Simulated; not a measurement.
# Sb2Se2Pr2, PBE: a self-consistent calculation at fixed positions

Program: an electronic-structure code (development build), plane waves with its own PAW datasets. The cell is a known structure type with other elements put in, then strained and with its atoms displaced. It was generated, and needn't be a real material.

## Input

Lengths are in Å, energies in eV and positions fractional. Keys for the starting density, mixing and convergence are left out.

```yaml
crystal:
  lattice:
    - [4.330233, -0.006897, 0.038767]
    - [-0.006897, 4.272805, 0.032489]
    - [0.081303, 0.068138, 9.136012]
  atoms:
    - { symbol: Sb, position: [0.991242, 0.990764, 0.994729] }
    - { symbol: Sb, position: [0.492424, 0.496035, 0.996057] }
    - { symbol: Se, position: [0.991624, 0.504054, 0.633859] }
    - { symbol: Se, position: [0.507467, 0.026136, 0.375773] }
    - { symbol: Pr, position: [0.98301, 0.485571, 0.264648] }
    - { symbol: Pr, position: [0.516912, 0.010401, 0.730858] }
kpoints:
  mp_grid: { grid: [4, 4, 2], shift: [0.0, 0.0, 0.5] }
magnetization:
  spin_polarized: false
scf:
  occupations: { method: fermi_dirac }
  lower_state_search: "off"
hamiltonian:
  pseudopotentials: { kind: paw }
  xc: pbe
basis:
  ecutwfc: 420
```

## Result

- Free energy: -37783.0088 eV per cell, -6297.1681 eV per atom (its zero depends on the PAW datasets)
- Energy extrapolated to zero smearing: -37782.5484 eV per cell
- Valence electrons: 88
- k-points at the start of the run: 16
- Spin: not polarised

Electrons near each atom are the smooth valence density's integral over a sphere (radii in Å: Sb 1.40, Se 1.40, Pr 1.40). The spheres may overlap, only waves up to 11 Å⁻¹ are summed, and the values aren't ionic charges.

| Atom | Electrons |
|---|---|
| Sb 1 | 13.17 |
| Sb 2 | 13.17 |
| Se 3 | 14.96 |
| Se 4 | 14.97 |
| Pr 5 | 10.34 |
| Pr 6 | 10.36 |

Long-wave Fourier components of the smooth valence density, as its integral over the cell times exp(-iG·r), in electrons:

| h k l | d, Å | Re | Im |
|---|---|---|---|
| 0 0 1 | 9.134 | 4.47 | 1.42 |
| 0 0 2 | 4.567 | 4.91 | 0.95 |
| 1 0 0 | 4.330 | -0.02 | 3.18 |
| 0 1 0 | 4.272 | -0.16 | -2.73 |
| 1 0 1 | 3.940 | 0.68 | 2.42 |
| 0 1 1 | 3.893 | -2.57 | -1.40 |
| 1 0 -1 | 3.886 | 0.84 | -4.42 |
| 0 1 -1 | 3.848 | 1.24 | 4.93 |
| 1 0 2 | 3.171 | -1.36 | -21.2 |
| 0 1 2 | 3.144 | 3.51 | 21.2 |
| 1 0 -2 | 3.114 | -1.50 | 18.5 |
| 0 1 -2 | 3.097 | -0.73 | -18.7 |
| 1 -1 0 | 3.046 | -15.2 | -1.83 |
| 0 0 3 | 3.045 | 37.7 | 0.16 |

This state isn't known to be the ground state.
